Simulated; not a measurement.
# Fe2O4, r2SCAN: a self-consistent calculation at fixed positions

Program: an electronic-structure code (development build), plane waves with its own PAW datasets. The cell is a known structure type with other elements put in, at an estimated volume. It was generated, and needn't be a real material.

## Input

Lengths are in Å, energies in eV and positions fractional. Keys for the starting density, mixing and convergence are left out.

```yaml
crystal:
  lattice:
    - [4.47490464, 0.0, 0.0]
    - [0.0, 4.47490464, 0.0]
    - [0.0, 0.0, 2.94158607]
  atoms:
    - { symbol: Fe, position: [0.0, 0.0, 0.0], spin: 4.0 }
    - { symbol: Fe, position: [0.5, 0.5, 0.5], spin: 4.0 }
    - { symbol: O, position: [0.304, 0.304, 0.0] }
    - { symbol: O, position: [0.696, 0.696, 0.0] }
    - { symbol: O, position: [0.804, 0.196, 0.5] }
    - { symbol: O, position: [0.196, 0.804, 0.5] }
kpoints:
  mp_grid: { grid: [4, 4, 6], shift: [0.5, 0.5, 0.0] }
magnetization:
  spin_polarized: true
scf:
  occupations: { method: fermi_dirac, width: 0.0103 }
hamiltonian:
  pseudopotentials: { kind: paw }
  xc: r2scan
basis:
  ecutwfc: 500
```

## Result

- Free energy: -11243.6646 eV per cell, -1873.9441 eV per atom (its zero depends on the PAW datasets)
- Energy extrapolated to zero smearing: -11243.6642 eV per cell
- Valence electrons: 56
- k-points at the start of the run: 12
- Spin: collinear
- Total spin moment of the cell: about 8.0 μB

Electrons near each atom are the smooth valence density's integral over a sphere (radii in Å: Fe 1.40, O 0.95). The spheres may overlap, only waves up to 11 Å⁻¹ are summed, and the values aren't ionic charges. The spin moments are the program's own, from other spheres that don't overlap.

| Atom | Electrons | Spin moment, μB |
|---|---|---|
| Fe 1 | 16.46 | 3.29 |
| Fe 2 | 16.46 | 3.29 |
| O 3 | 5.70 | 0.19 |
| O 4 | 5.70 | 0.19 |
| O 5 | 5.70 | 0.19 |
| O 6 | 5.70 | 0.19 |

Long-wave Fourier components of the smooth valence density, as its integral over the cell times exp(-iG·r), in electrons:

| h k l | d, Å | Re | Im |
|---|---|---|---|
| 1 1 0 | 3.164 | 24.8 | 0.00 |
| 1 -1 0 | 3.164 | 24.8 | 0.00 |
| 0 1 1 | 2.458 | 14.6 | 0.00 |
| 0 1 -1 | 2.458 | 14.6 | 0.00 |
| 1 0 1 | 2.458 | 14.6 | 0.00 |
| 1 0 -1 | 2.458 | 14.6 | 0.00 |
| 0 2 0 | 2.237 | 7.63 | 0.00 |
| 2 0 0 | 2.237 | 7.63 | 0.00 |
| 1 1 1 | 2.154 | -11.8 | 0.00 |
| 1 1 -1 | 2.154 | -11.8 | 0.00 |
| 1 -1 1 | 2.154 | 11.8 | 0.00 |
| 1 -1 -1 | 2.154 | 11.8 | 0.00 |
| 1 2 0 | 2.001 | 7.17 | 0.00 |
| 1 -2 0 | 2.001 | -7.17 | 0.00 |

This state isn't known to be the ground state.
